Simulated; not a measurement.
# Cs4Ge2S8, a composed functional: a self-consistent calculation at fixed positions

Program: an electronic-structure code (development build), plane waves with its own PAW datasets. The cell is strained, with displaced atoms. It was generated, and needn't be a real material.

## Input

Lengths are in Å, energies in eV and positions fractional. Keys for the starting density, mixing and convergence are left out.

```yaml
crystal:
  lattice:
    - [0.050938, 7.179556, 0.039266]
    - [7.176783, -3.538864, 0.014796]
    - [-2.062614, 3.531096, -8.07385]
  atoms:
    - { symbol: Cs, position: [0.166002, 0.040621, 0.713898] }
    - { symbol: Cs, position: [0.837084, 0.957332, 0.282391] }
    - { symbol: Cs, position: [0.426559, 0.690914, 0.852303] }
    - { symbol: Cs, position: [0.597336, 0.325107, 0.146232] }
    - { symbol: Ge, position: [0.164937, 0.611506, 0.2949] }
    - { symbol: Ge, position: [0.859807, 0.392481, 0.700899] }
    - { symbol: S, position: [0.321883, 0.887271, 0.25954] }
    - { symbol: S, position: [0.677227, 0.112316, 0.738104] }
    - { symbol: S, position: [0.132431, 0.359601, 0.109325] }
    - { symbol: S, position: [0.872498, 0.63751, 0.881055] }
    - { symbol: S, position: [0.3305, 0.620189, 0.459377] }
    - { symbol: S, position: [0.164922, 0.367551, 0.532358] }
    - { symbol: S, position: [0.681983, 0.366433, 0.521399] }
    - { symbol: S, position: [0.836162, 0.631748, 0.474187] }
kpoints:
  mp_grid: { grid: [3, 3, 3], shift: [0.5, 0.5, 0.5] }
magnetization:
  spin_polarized: false
scf:
  occupations: { method: fermi_dirac, width: 0.0164 }
  lower_state_search: "off"
hamiltonian:
  pseudopotentials: { kind: paw }
  xc:
    exchange: { pbe: { weight: 1.0, kappa: 0.73, mu: 0.1057 } }
    correlation: pbesol
basis:
  ecutwfc: 420
```

## Result

- Free energy: -37813.2692 eV per cell, -2700.9478 eV per atom (its zero depends on the PAW datasets)
- Energy extrapolated to zero smearing: -37813.2692 eV per cell
- Valence electrons: 112
- k-points at the start of the run: 14
- Spin: not polarised

Electrons near each atom are the smooth valence density's integral over a sphere (radii in Å: Cs 1.40, Ge 1.40, S 1.32). The spheres may overlap, only waves up to 11 Å⁻¹ are summed, and the values aren't ionic charges.

| Atom | Electrons |
|---|---|
| Cs 1 | 6.68 |
| Cs 2 | 6.68 |
| Cs 3 | 6.69 |
| Cs 4 | 6.69 |
| Ge 5 | 13.72 |
| Ge 6 | 13.76 |
| S 7 | 5.41 |
| S 8 | 5.37 |
| S 9 | 5.42 |
| S 10 | 5.49 |
| S 11 | 5.49 |
| S 12 | 5.50 |
| S 13 | 5.45 |
| S 14 | 5.45 |

Long-wave Fourier components of the smooth valence density, as its integral over the cell times exp(-iG·r), in electrons:

| h k l | d, Å | Re | Im |
|---|---|---|---|
| 0 0 1 | 8.083 | -15.3 | -0.27 |
| 0 1 0 | 6.965 | -24.8 | 0.24 |
| 1 0 0 | 6.235 | 12.8 | -0.23 |
| 1 -1 1 | 6.139 | 13.4 | -0.42 |
| 0 1 -1 | 6.099 | -5.61 | -0.05 |
| 1 0 1 | 5.716 | -24.3 | 1.60 |
| 1 -1 0 | 5.710 | -24.1 | 1.58 |
| 0 1 1 | 4.716 | 19.2 | 0.80 |
| 1 0 -1 | 4.409 | 10.3 | -1.32 |
| 1 -1 2 | 4.344 | 11.5 | -0.53 |
| 0 0 2 | 4.042 | -22.3 | -0.21 |
| 1 1 0 | 4.016 | 5.91 | -1.01 |
| 1 -2 1 | 3.963 | 8.04 | 0.41 |
| 0 1 -2 | 3.960 | 18.2 | -1.36 |

This state isn't known to be the ground state.
